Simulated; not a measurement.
# Sn2KSe6, RPBE: a self-consistent calculation at fixed positions

Program: an electronic-structure code (development build), plane waves with its own PAW datasets. The cell is a known structure type with other elements put in, then strained and with its atoms displaced. It was generated, and needn't be a real material.

## Input

Lengths are in Å, energies in eV and positions fractional. Keys for the starting density, mixing and convergence are left out.

```yaml
crystal:
  lattice:
    - [-0.002402, 5.580694, -0.061183]
    - [4.084443, -0.001754, -0.016863]
    - [2.086066, 2.908819, -11.088782]
  atoms:
    - { symbol: Sn, position: [0.316879, 0.798953, 0.364552] }
    - { symbol: Sn, position: [0.68361, 0.173111, 0.649071] }
    - { symbol: K, position: [0.013056, 0.044542, 0.003223] }
    - { symbol: Se, position: [0.276892, 0.180179, 0.549491] }
    - { symbol: Se, position: [0.815211, 0.847234, 0.437269] }
    - { symbol: Se, position: [0.652625, 0.412321, 0.218434] }
    - { symbol: Se, position: [0.142143, 0.405438, 0.213538] }
    - { symbol: Se, position: [0.362853, 0.632937, 0.803071] }
    - { symbol: Se, position: [0.877453, 0.653618, 0.789565] }
kpoints:
  mp_grid: { grid: [4, 5, 2], shift: [0.5, 0.5, 0.0] }
magnetization:
  spin_polarized: false
scf:
  occupations: { method: gaussian, width: 0.1241 }
  lower_state_search: "off"
hamiltonian:
  pseudopotentials: { kind: paw }
  xc: rpbe
basis:
  ecutwfc: 420
```

## Result

- Free energy: -46459.4091 eV per cell, -5162.1566 eV per atom (its zero depends on the PAW datasets)
- Energy extrapolated to zero smearing: -46459.3802 eV per cell
- Valence electrons: 133
- k-points at the start of the run: 20
- Spin: not polarised

Electrons near each atom are the smooth valence density's integral over a sphere (radii in Å: Sn 1.40, K 1.40, Se 1.40). The spheres may overlap, only waves up to 11 Å⁻¹ are summed, and the values aren't ionic charges.

| Atom | Electrons |
|---|---|
| Sn 1 | 12.02 |
| Sn 2 | 11.98 |
| K 3 | 7.84 |
| Se 4 | 14.86 |
| Se 5 | 14.84 |
| Se 6 | 14.83 |
| Se 7 | 14.84 |
| Se 8 | 14.86 |
| Se 9 | 14.82 |

Long-wave Fourier components of the smooth valence density, as its integral over the cell times exp(-iG·r), in electrons:

| h k l | d, Å | Re | Im |
|---|---|---|---|
| 0 0 1 | 11.047 | -21.8 | -1.28 |
| 0 0 2 | 5.524 | -25.3 | 5.66 |
| 1 0 1 | 5.438 | 4.09 | -2.72 |
| 1 0 0 | 5.382 | 2.82 | -1.87 |
| 1 0 2 | 4.495 | 12.2 | -2.10 |
| 1 0 -1 | 4.402 | 14.0 | 2.62 |
| 0 1 1 | 4.022 | -30.4 | 7.32 |
| 0 1 0 | 4.010 | -10.8 | 3.94 |
| 0 0 3 | 3.683 | -22.4 | -0.04 |
| 0 1 2 | 3.584 | -1.97 | -5.56 |
| 0 1 -1 | 3.559 | -8.24 | -4.27 |
| 1 0 3 | 3.502 | 10.8 | -1.71 |
| 1 0 -2 | 3.428 | 4.28 | -7.18 |
| 1 -1 0 | 3.297 | 9.01 | -1.61 |

This state isn't known to be the ground state.
